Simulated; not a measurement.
# Os2V6, a composed functional: a self-consistent calculation at fixed positions

Program: an electronic-structure code (development build), plane waves with its own PAW datasets. The cell is a known structure type with other elements put in, then strained and with its atoms displaced. It was generated, and needn't be a real material.

## Input

Lengths are in Å, energies in eV and positions fractional. Keys for the starting density, mixing and convergence are left out.

```yaml
crystal:
  lattice:
    - [4.723041, 0.090741, 0.024248]
    - [0.090741, 4.897157, -0.001873]
    - [0.024248, -0.001873, 4.739477]
  atoms:
    - { symbol: Os, position: [0.993426, 0.002307, 0.995869] }
    - { symbol: Os, position: [0.503695, 0.491266, 0.496331] }
    - { symbol: V, position: [0.248711, 0.997501, 0.503381] }
    - { symbol: V, position: [0.507335, 0.75319, 0.998217] }
    - { symbol: V, position: [0.751518, 0.007499, 0.504052] }
    - { symbol: V, position: [0.491122, 0.251158, 0.003718] }
    - { symbol: V, position: [0.995378, 0.499931, 0.753255] }
    - { symbol: V, position: [0.999952, 0.50432, 0.242311] }
kpoints:
  mp_grid: { grid: [4, 4, 4], shift: [0.0, 0.0, 0.0] }
magnetization:
  spin_polarized: false
scf:
  occupations: { method: fermi_dirac, width: 0.0188 }
  lower_state_search: "off"
hamiltonian:
  pseudopotentials: { kind: paw }
  xc:
    exchange: { pbe: { weight: 1.0, kappa: 1.058, mu: 0.2375 } }
    correlation: pbe
basis:
  ecutwfc: 420
```

## Result

- Free energy: -40361.5407 eV per cell, -5045.1926 eV per atom (its zero depends on the PAW datasets)
- Energy extrapolated to zero smearing: -40361.5359 eV per cell
- Valence electrons: 110
- k-points at the start of the run: 36
- Spin: not polarised

Electrons near each atom are the smooth valence density's integral over a sphere (radii in Å: Os 1.40, V 1.40). The spheres may overlap, only waves up to 11 Å⁻¹ are summed, and the values aren't ionic charges.

| Atom | Electrons |
|---|---|
| Os 1 | 15.10 |
| Os 2 | 15.08 |
| V 3 | 12.58 |
| V 4 | 12.54 |
| V 5 | 12.62 |
| V 6 | 12.58 |
| V 7 | 12.60 |
| V 8 | 12.60 |

Long-wave Fourier components of the smooth valence density, as its integral over the cell times exp(-iG·r), in electrons:

| h k l | d, Å | Re | Im |
|---|---|---|---|
| 0 1 0 | 4.894 | 0.15 | -0.94 |
| 0 0 1 | 4.739 | 0.73 | 0.42 |
| 1 0 0 | 4.720 | 0.21 | 1.03 |
| 1 1 0 | 3.464 | 2.00 | 0.58 |
| 0 1 -1 | 3.407 | 1.76 | -0.21 |
| 0 1 1 | 3.403 | 1.63 | 1.64 |
| 1 0 1 | 3.362 | 2.31 | 0.72 |
| 1 -1 0 | 3.335 | 2.45 | -0.73 |
| 1 0 -1 | 3.327 | 2.88 | -0.51 |
| 1 1 1 | 2.805 | -1.42 | 0.02 |
| 1 1 -1 | 2.787 | -2.78 | -0.05 |
| 1 -1 1 | 2.738 | 0.20 | 1.11 |
| 1 -1 -1 | 2.717 | 0.83 | 1.09 |
| 0 2 0 | 2.447 | 28.3 | 0.14 |

This state isn't known to be the ground state.
